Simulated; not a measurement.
# Y2HgN2, a composed functional: a self-consistent calculation at fixed positions

Program: an electronic-structure code (development build), plane waves with its own PAW datasets. The cell is a known structure type with other elements put in, at an estimated volume. It was generated, and needn't be a real material.

## Input

Lengths are in Å, energies in eV and positions fractional. Keys for the starting density, mixing and convergence are left out.

```yaml
crystal:
  lattice:
    - [0.0, 3.918548, 0.0]
    - [3.918548, 0.0, 0.0]
    - [1.959274, 1.959274, -6.571046]
  atoms:
    - { symbol: "Y", position: [0.3409, 0.3409, 0.3182] }
    - { symbol: "Y", position: [0.6591, 0.6591, 0.6818] }
    - { symbol: Hg, position: [0.0, 0.0, 0.0] }
    - { symbol: "N", position: [0.1449, 0.1449, 0.7102] }
    - { symbol: "N", position: [0.8551, 0.8551, 0.2898] }
kpoints:
  mp_grid: { grid: [5, 5, 3], shift: [0.0, 0.0, 0.5] }
magnetization:
  spin_polarized: false
scf:
  occupations: { method: fermi_dirac, width: 0.0902 }
  lower_state_search: "off"
hamiltonian:
  pseudopotentials: { kind: paw }
  xc:
    exchange: { pbe: { weight: 1.0, kappa: 1.151, mu: 0.1756 } }
    correlation: pbesol
basis:
  ecutwfc: 420
```

## Result

- Free energy: -22193.4089 eV per cell, -4438.6818 eV per atom (its zero depends on the PAW datasets)
- Energy extrapolated to zero smearing: -22193.3840 eV per cell
- Valence electrons: 52
- k-points at the start of the run: 24
- Spin: not polarised

Electrons near each atom are the smooth valence density's integral over a sphere (radii in Å: Y 1.40, Hg 1.40, N 1.02). The spheres may overlap, only waves up to 11 Å⁻¹ are summed, and the values aren't ionic charges.

| Atom | Electrons |
|---|---|
| Y 1 | 8.72 |
| Y 2 | 8.72 |
| Hg 3 | 19.19 |
| N 4 | 4.79 |
| N 5 | 4.79 |

Long-wave Fourier components of the smooth valence density, as its integral over the cell times exp(-iG·r), in electrons:

| h k l | d, Å | Re | Im |
|---|---|---|---|
| 0 0 1 | 6.571 | 8.06 | 0.00 |
| 0 1 0 | 3.755 | 12.4 | 0.00 |
| 0 1 1 | 3.755 | 12.4 | 0.00 |
| 1 0 0 | 3.755 | 12.4 | 0.00 |
| 1 0 1 | 3.755 | 12.4 | 0.00 |
| 0 0 2 | 3.285 | -0.41 | 0.00 |
| 0 1 2 | 2.921 | 15.9 | 0.00 |
| 0 1 -1 | 2.921 | 15.9 | 0.00 |
| 1 0 2 | 2.921 | 15.9 | 0.00 |
| 1 0 -1 | 2.921 | 15.9 | 0.00 |
| 1 1 1 | 2.771 | 27.4 | 0.00 |
| 1 -1 0 | 2.771 | 27.4 | 0.00 |
| 1 1 0 | 2.553 | 5.57 | 0.00 |
| 1 1 2 | 2.553 | 5.57 | 0.00 |

This state isn't known to be the ground state.
